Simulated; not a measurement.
# PtK2Br6, PBE: a self-consistent calculation at fixed positions

Program: an electronic-structure code (development build), plane waves with its own PAW datasets. The cell is a known structure type with other elements put in, then strained and with its atoms displaced. It was generated, and needn't be a real material.

## Input

Lengths are in Å, energies in eV and positions fractional. Keys for the starting density, mixing and convergence are left out.

```yaml
crystal:
  lattice:
    - [-0.051151, 5.194364, 5.104438]
    - [5.030615, 0.054261, 4.999025]
    - [5.118787, 5.177123, -0.033911]
  atoms:
    - { symbol: Pt, position: [0.063741, 0.008157, 0.996352] }
    - { symbol: K, position: [0.307974, 0.250545, 0.225294] }
    - { symbol: K, position: [0.727117, 0.798063, 0.733045] }
    - { symbol: Br, position: [0.732875, 0.227905, 0.266813] }
    - { symbol: Br, position: [0.227895, 0.792353, 0.232786] }
    - { symbol: Br, position: [0.249228, 0.824296, 0.68907] }
    - { symbol: Br, position: [0.767026, 0.280982, 0.773264] }
    - { symbol: Br, position: [0.301412, 0.208632, 0.752872] }
    - { symbol: Br, position: [0.814717, 0.730098, 0.194606] }
kpoints:
  mp_grid: { grid: [3, 3, 3], shift: [0.0, 0.0, 0.5] }
magnetization:
  spin_polarized: false
scf:
  occupations: { method: fermi_dirac }
  lower_state_search: "off"
hamiltonian:
  pseudopotentials: { kind: paw }
  xc: pbe
basis:
  ecutwfc: 420
```

## Result

- Free energy: -32303.6110 eV per cell, -3589.2901 eV per atom (its zero depends on the PAW datasets)
- Energy extrapolated to zero smearing: -32303.5970 eV per cell
- Valence electrons: 78
- k-points at the start of the run: 14
- Spin: not polarised

Electrons near each atom are the smooth valence density's integral over a sphere (radii in Å: Pt 1.40, K 1.40, Br 1.40). The spheres may overlap, only waves up to 11 Å⁻¹ are summed, and the values aren't ionic charges.

| Atom | Electrons |
|---|---|
| Pt 1 | 17.38 |
| K 2 | 7.81 |
| K 3 | 7.82 |
| Br 4 | 6.05 |
| Br 5 | 6.62 |
| Br 6 | 6.03 |
| Br 7 | 6.05 |
| Br 8 | 6.33 |
| Br 9 | 6.02 |

Long-wave Fourier components of the smooth valence density, as its integral over the cell times exp(-iG·r), in electrons:

| h k l | d, Å | Re | Im |
|---|---|---|---|
| 1 0 0 | 5.966 | 11.8 | -5.62 |
| 0 0 1 | 5.939 | 16.6 | 0.36 |
| 1 1 1 | 5.886 | 18.0 | -6.90 |
| 0 1 0 | 5.803 | 21.9 | -1.62 |
| 1 0 1 | 5.158 | 10.0 | -5.80 |
| 0 1 1 | 5.099 | 10.2 | 1.20 |
| 1 1 0 | 5.067 | 9.28 | -4.30 |
| 1 0 -1 | 3.644 | 16.0 | -3.20 |
| 2 1 1 | 3.640 | 12.3 | -6.84 |
| 1 1 2 | 3.640 | 15.8 | -3.31 |
| 1 -1 0 | 3.613 | 14.2 | -11.2 |
| 0 1 -1 | 3.589 | 14.7 | -4.65 |
| 1 2 1 | 3.546 | 14.3 | -12.6 |
| 2 0 1 | 3.116 | 10.8 | -7.77 |

This state isn't known to be the ground state.
